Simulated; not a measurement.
# OC2NH3, r2SCAN50: a self-consistent calculation at fixed positions

Program: an electronic-structure code (development build), plane waves with its own PAW datasets. The system is an isolated atom, molecule or cluster in a periodic box.

## Input

Lengths are in Å, energies in eV and positions fractional. Keys for the starting density, mixing and convergence are left out.

```yaml
crystal:
  lattice:
    - [9.916732, 0.0, 0.0]
    - [0.0, 9.305169, 0.0]
    - [0.0, 0.0, 11.451274]
  atoms:
    - { symbol: O, position: [0.644598594, 0.552782623, 0.341425515] }
    - { symbol: C, position: [0.576334339, 0.485390571, 0.433290874] }
    - { symbol: C, position: [0.527901457, 0.444915363, 0.527646604] }
    - { symbol: "N", position: [0.455972086, 0.393037198, 0.630741481] }
    - { symbol: H, position: [0.589248761, 0.621240578, 0.307775406] }
    - { symbol: H, position: [0.459246228, 0.475434622, 0.692224594] }
    - { symbol: H, position: [0.355401406, 0.378759422, 0.613606648] }
kpoints:
  mp_grid: { grid: [1, 1, 1], shift: [0, 0, 0] }
magnetization:
  spin_polarized: false
scf:
  occupations: { method: cold, width: 0.0134 }
hamiltonian:
  pseudopotentials: { kind: paw }
  xc: r2scan50
basis:
  ecutwfc: 500
```

## Result

- Free energy: -1498.5224 eV per cell, -214.0746 eV per atom (its zero depends on the PAW datasets)
- Valence electrons: 22
- k-points at the start of the run: 1
- Spin: not polarised

Electrons near each atom are the smooth valence density's integral over a sphere (radii in Å: O 0.95, C 1.06, N 1.02, H 0.66). The spheres may overlap, only waves up to 11 Å⁻¹ are summed, and the values aren't ionic charges.

| Atom | Electrons |
|---|---|
| O 1 | 6.01 |
| C 2 | 4.60 |
| C 3 | 4.50 |
| N 4 | 5.41 |
| H 5 | 1.16 |
| H 6 | 0.92 |
| H 7 | 0.94 |

Long-wave Fourier components of the smooth valence density, as its integral over the cell times exp(-iG·r), in electrons:

| h k l | d, Å | Re | Im |
|---|---|---|---|
| 0 0 1 | 11.451 | -15.3 | -1.65 |
| 1 0 0 | 9.917 | -17.6 | 5.41 |
| 0 1 0 | 9.305 | -18.8 | -3.05 |
| 1 0 1 | 7.497 | 18.9 | -3.65 |
| 1 0 -1 | 7.497 | 6.20 | -3.17 |
| 0 1 1 | 7.222 | 17.9 | 4.98 |
| 0 1 -1 | 7.222 | 8.33 | 0.61 |
| 1 1 0 | 6.786 | 12.3 | -1.85 |
| 1 -1 0 | 6.786 | 17.5 | -8.56 |
| 1 1 1 | 5.838 | -18.6 | 0.68 |
| 1 1 -1 | 5.838 | -0.09 | 0.32 |
| 1 -1 1 | 5.838 | -13.9 | 5.18 |
| 1 -1 -1 | 5.838 | -10.4 | 7.10 |
| 0 0 2 | 5.726 | 1.94 | 1.09 |

This state isn't known to be the ground state.
